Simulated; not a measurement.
# In8Pt2Yb2, PBE: a self-consistent calculation at fixed positions

Program: an electronic-structure code (development build), plane waves with its own PAW datasets. The cell is strained, with displaced atoms. It was generated, and needn't be a real material.

## Input

Lengths are in Å, energies in eV and positions fractional. Keys for the starting density, mixing and convergence are left out.

```yaml
crystal:
  lattice:
    - [4.474267, 0.071366, -0.048183]
    - [2.104275, -8.257281, -0.012039]
    - [0.081473, 0.010947, -7.615572]
  atoms:
    - { symbol: In, position: [0.508561, 0.006708, 0.987203] }
    - { symbol: In, position: [0.458351, 0.966003, 0.502411] }
    - { symbol: Pt, position: [0.762466, 0.470508, 0.756825] }
    - { symbol: Pt, position: [0.218165, 0.568065, 0.251001] }
    - { symbol: In, position: [0.26592, 0.361056, 0.961841] }
    - { symbol: In, position: [0.69459, 0.644593, 0.456153] }
    - { symbol: In, position: [0.703043, 0.648448, 0.057431] }
    - { symbol: In, position: [0.374195, 0.370564, 0.554173] }
    - { symbol: Yb, position: [0.104154, 0.74939, 0.757302] }
    - { symbol: Yb, position: [0.885947, 0.236227, 0.279554] }
    - { symbol: In, position: [0.92159, 0.116772, 0.73774] }
    - { symbol: In, position: [0.113747, 0.855515, 0.244753] }
kpoints:
  mp_grid: { grid: [4, 2, 3], shift: [0.0, 0.5, 0.5] }
magnetization:
  spin_polarized: false
scf:
  occupations: { method: fermi_dirac }
  lower_state_search: "off"
hamiltonian:
  pseudopotentials: { kind: paw }
  xc: pbe
basis:
  ecutwfc: 420
```

## Result

- Free energy: -97422.8234 eV per cell, -8118.5686 eV per atom (its zero depends on the PAW datasets)
- Energy extrapolated to zero smearing: -97422.6700 eV per cell
- Valence electrons: 188
- k-points at the start of the run: 12
- Spin: not polarised

Electrons near each atom are the smooth valence density's integral over a sphere (radii in Å: In 1.40, Pt 1.40, Yb 1.40). The spheres may overlap, only waves up to 11 Å⁻¹ are summed, and the values aren't ionic charges.

| Atom | Electrons |
|---|---|
| In 1 | 11.46 |
| In 2 | 11.53 |
| Pt 3 | 17.04 |
| Pt 4 | 17.17 |
| In 5 | 11.51 |
| In 6 | 11.64 |
| In 7 | 11.60 |
| In 8 | 11.54 |
| Yb 9 | 22.01 |
| Yb 10 | 21.96 |
| In 11 | 11.48 |
| In 12 | 11.71 |

Long-wave Fourier components of the smooth valence density, as its integral over the cell times exp(-iG·r), in electrons:

| h k l | d, Å | Re | Im |
|---|---|---|---|
| 0 1 0 | 8.290 | -20.4 | 8.58 |
| 0 0 1 | 7.614 | -3.02 | 0.82 |
| 0 1 -1 | 5.614 | 6.02 | 2.70 |
| 0 1 1 | 5.601 | -6.98 | 1.38 |
| 1 0 0 | 4.353 | 16.8 | -0.74 |
| 1 1 0 | 4.283 | 12.9 | -1.62 |
| 0 2 0 | 4.145 | -6.57 | -5.43 |
| 1 0 1 | 3.814 | -0.19 | -3.52 |
| 0 0 2 | 3.807 | -32.3 | 6.18 |
| 1 1 1 | 3.765 | -16.3 | 3.16 |
| 1 0 -1 | 3.744 | 6.23 | -1.65 |
| 1 1 -1 | 3.702 | -2.43 | 8.66 |
| 0 2 -1 | 3.644 | 12.3 | -9.89 |
| 0 2 1 | 3.637 | -7.95 | 5.61 |

This state isn't known to be the ground state.
